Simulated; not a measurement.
# Sb2Te2Nb2, r2SCAN: a self-consistent calculation at fixed positions

Program: an electronic-structure code (development build), plane waves with its own PAW datasets. The cell is a known structure type with other elements put in, then strained and with its atoms displaced. It was generated, and needn't be a real material.

## Input

Lengths are in Å, energies in eV and positions fractional. Keys for the starting density, mixing and convergence are left out.

```yaml
crystal:
  lattice:
    - [4.153254, 9.8e-05, 0.001004]
    - [9.8e-05, 4.153947, 0.000655]
    - [0.002105, 0.001374, 8.713247]
  atoms:
    - { symbol: Sb, position: [0.009443, 0.021003, 0.014252] }
    - { symbol: Sb, position: [0.531927, 0.539507, 0.016728] }
    - { symbol: Te, position: [0.046724, 0.553885, 0.636183] }
    - { symbol: Te, position: [0.47252, 0.001674, 0.384758] }
    - { symbol: Nb, position: [0.998448, 0.513738, 0.283105] }
    - { symbol: Nb, position: [0.491625, 0.025699, 0.723098] }
kpoints:
  mp_grid: { grid: [4, 4, 2], shift: [0.5, 0.5, 0.0] }
magnetization:
  spin_polarized: false
scf:
  occupations: { method: fermi_dirac }
  lower_state_search: "off"
hamiltonian:
  pseudopotentials: { kind: paw }
  xc: r2scan
basis:
  ecutwfc: 500
```

## Result

- Free energy: -36114.1747 eV per cell, -6019.0291 eV per atom (its zero depends on the PAW datasets)
- Energy extrapolated to zero smearing: -36114.0288 eV per cell
- Valence electrons: 88
- k-points at the start of the run: 16
- Spin: not polarised

Electrons near each atom are the smooth valence density's integral over a sphere (radii in Å: Sb 1.40, Te 1.40, Nb 1.40). The spheres may overlap, only waves up to 11 Å⁻¹ are summed, and the values aren't ionic charges.

| Atom | Electrons |
|---|---|
| Sb 1 | 13.19 |
| Sb 2 | 13.19 |
| Te 3 | 14.17 |
| Te 4 | 14.16 |
| Nb 5 | 11.05 |
| Nb 6 | 11.06 |

Long-wave Fourier components of the smooth valence density, as its integral over the cell times exp(-iG·r), in electrons:

| h k l | d, Å | Re | Im |
|---|---|---|---|
| 0 0 1 | 8.713 | 2.34 | -1.24 |
| 0 0 2 | 4.357 | 4.86 | -3.73 |
| 0 1 0 | 4.154 | 0.83 | 4.41 |
| 1 0 0 | 4.153 | -0.12 | -4.35 |
| 0 1 1 | 3.750 | -1.62 | -0.05 |
| 1 0 1 | 3.750 | 3.01 | 4.18 |
| 0 1 -1 | 3.749 | -0.18 | -2.13 |
| 1 0 -1 | 3.748 | -0.75 | 5.94 |
| 0 1 2 | 3.007 | 5.38 | 14.5 |
| 1 0 2 | 3.007 | -2.99 | -11.2 |
| 0 1 -2 | 3.006 | -0.33 | -12.5 |
| 1 0 -2 | 3.005 | -1.06 | 14.7 |
| 1 1 0 | 2.937 | -13.1 | -0.33 |
| 1 -1 0 | 2.937 | -13.7 | -3.07 |

This state isn't known to be the ground state.
